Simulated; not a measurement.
# Cl4CdAl2Br, r2SCAN: a self-consistent calculation at fixed positions

Program: an electronic-structure code (development build), plane waves with its own PAW datasets. The cell is a crystal's, with a point defect. It was generated, and needn't be a real material.

## Input

Lengths are in Å, energies in eV and positions fractional. Keys for the starting density, mixing and convergence are left out.

```yaml
crystal:
  lattice:
    - [0.020321, 6.170733, 0.034427]
    - [6.250288, 0.020321, 0.020035]
    - [3.116724, 3.063599, -5.803618]
  atoms:
    - { symbol: Cl, position: [0.366904, 0.372037, 0.745304] }
    - { symbol: Cl, position: [0.609207, 0.083696, 0.271045] }
    - { symbol: Cl, position: [0.881819, 0.870222, 0.760319] }
    - { symbol: Cl, position: [0.131961, 0.63904, 0.256043] }
    - { symbol: Cd, position: [0.497869, 0.505224, 0.004335] }
    - { symbol: Al, position: [0.746684, 0.249596, 0.505707] }
    - { symbol: Al, position: [0.017005, 0.00833, 0.991426] }
    - { symbol: Br, position: [0.245719, 0.790537, 0.479051] }
kpoints:
  mp_grid: { grid: [4, 3, 3], shift: [0.0, 0.5, 0.0] }
magnetization:
  spin_polarized: false
scf:
  occupations: { method: fermi_dirac, width: 0.1129 }
  lower_state_search: "off"
hamiltonian:
  pseudopotentials: { kind: paw }
  xc: r2scan
total_charge: -1
basis:
  ecutwfc: 500
```

## Result

- Free energy: -16470.1398 eV per cell, -2058.7675 eV per atom (its zero depends on the PAW datasets)
- Energy extrapolated to zero smearing: -16470.0642 eV per cell
- Valence electrons: 62
- k-points at the start of the run: 19
- Spin: not polarised

Electrons near each atom are the smooth valence density's integral over a sphere (radii in Å: Cl 1.28, Cd 1.40, Al 1.40, Br 1.40). The spheres may overlap, only waves up to 11 Å⁻¹ are summed, and the values aren't ionic charges.

| Atom | Electrons |
|---|---|
| Cl 1 | 6.26 |
| Cl 2 | 6.29 |
| Cl 3 | 6.28 |
| Cl 4 | 6.28 |
| Cd 5 | 18.60 |
| Al 6 | 1.75 |
| Al 7 | 1.79 |
| Br 8 | 6.35 |

Long-wave Fourier components of the smooth valence density, as its integral over the cell times exp(-iG·r), in electrons:

| h k l | d, Å | Re | Im |
|---|---|---|---|
| 0 0 1 | 5.830 | 11.3 | -1.02 |
| 0 1 0 | 5.523 | -13.1 | 5.60 |
| 0 1 1 | 5.494 | -14.9 | -3.34 |
| 1 0 0 | 5.479 | -15.7 | -5.12 |
| 1 0 1 | 5.429 | -15.9 | 4.75 |
| 1 1 1 | 4.405 | 11.2 | -0.25 |
| 1 -1 0 | 4.377 | 11.6 | -0.22 |
| 1 1 0 | 3.536 | 18.9 | 15.5 |
| 1 -1 -1 | 3.506 | 20.1 | -15.4 |
| 1 -1 1 | 3.495 | 21.2 | 18.5 |
| 1 1 2 | 3.494 | 19.4 | -17.8 |
| 0 1 -1 | 3.310 | -16.0 | -1.19 |
| 1 0 -1 | 3.305 | -12.5 | 1.57 |
| 0 1 2 | 3.291 | -14.5 | 4.18 |

This state isn't known to be the ground state.
